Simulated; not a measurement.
# PbO3Co, a composed functional: a self-consistent calculation at fixed positions

Program: an electronic-structure code (development build), plane waves with its own PAW datasets. The cell is a known structure type with other elements put in, at an estimated volume. It was generated, and needn't be a real material.

## Input

Lengths are in Å, energies in eV and positions fractional. Keys for the starting density, mixing and convergence are left out.

```yaml
crystal:
  lattice:
    - [2.840578, 2.843954, 0.0]
    - [2.840578, -2.843954, 0.0]
    - [0.0, 0.0, -3.987419]
  atoms:
    - { symbol: Pb, position: [0.0, 0.0, 0.0] }
    - { symbol: O, position: [0.482, 0.038, 0.5] }
    - { symbol: O, position: [0.962, 0.518, 0.5] }
    - { symbol: O, position: [0.48, 0.52, 0.0] }
    - { symbol: Co, position: [0.469, 0.531, 0.5], spin: 3.0 }
kpoints:
  mp_grid: { grid: [5, 5, 5], shift: [0, 0, 0] }
magnetization:
  spin_polarized: true
scf:
  occupations: { method: fermi_dirac }
hamiltonian:
  pseudopotentials: { kind: paw }
  xc:
    exchange: hjs_pbesol
    correlation: pbesol
    exx: { coeff: 0.345, omega: 0.282 }
basis:
  ecutwfc: 420
```

## Result

- Free energy: -18602.7271 eV per cell, -3720.5454 eV per atom (its zero depends on the PAW datasets)
- Energy extrapolated to zero smearing: -18602.7181 eV per cell
- Valence electrons: 49
- k-points at the start of the run: 27
- Spin: collinear
- Total spin moment of the cell: about 5.0 μB

Electrons near each atom are the smooth valence density's integral over a sphere (radii in Å: Pb 1.40, O 0.95, Co 1.39). The spheres may overlap, only waves up to 11 Å⁻¹ are summed, and the values aren't ionic charges. The spin moments are the program's own, from other spheres that don't overlap.

| Atom | Electrons | Spin moment, μB |
|---|---|---|
| Pb 1 | 11.67 | 0.00 |
| O 2 | 5.63 | 0.44 |
| O 3 | 5.53 | 0.78 |
| O 4 | 5.63 | 0.44 |
| Co 5 | 16.71 | 3.20 |

Long-wave Fourier components of the smooth valence density, as the integral over the cell of the density times exp(-iG·r), in electrons:

| h k l | d, Å | Re | Im |
|---|---|---|---|
| 0 1 0 | 4.020 | -9.28 | 2.66 |
| 1 0 0 | 4.020 | -9.52 | -2.70 |
| 0 0 1 | 3.987 | -9.47 | 0.00 |
| 1 -1 0 | 2.844 | 14.2 | 2.65 |
| 1 1 0 | 2.841 | 14.7 | 0.01 |
| 0 1 1 | 2.831 | 14.4 | -1.21 |
| 0 1 -1 | 2.831 | 14.3 | -1.21 |
| 1 0 1 | 2.831 | 14.5 | 1.25 |
| 1 0 -1 | 2.831 | 14.5 | 1.25 |
| 1 -1 1 | 2.315 | 5.80 | -0.67 |
| 1 -1 -1 | 2.315 | 6.04 | -0.58 |
| 1 1 1 | 2.314 | 5.75 | 0.00 |
| 1 1 -1 | 2.314 | 5.50 | -0.01 |
| 0 2 0 | 2.010 | 21.7 | -6.43 |

This state isn't known to be the ground state. A hybrid can settle in a wrong state on a partly filled d or f shell, so these values are doubtful.
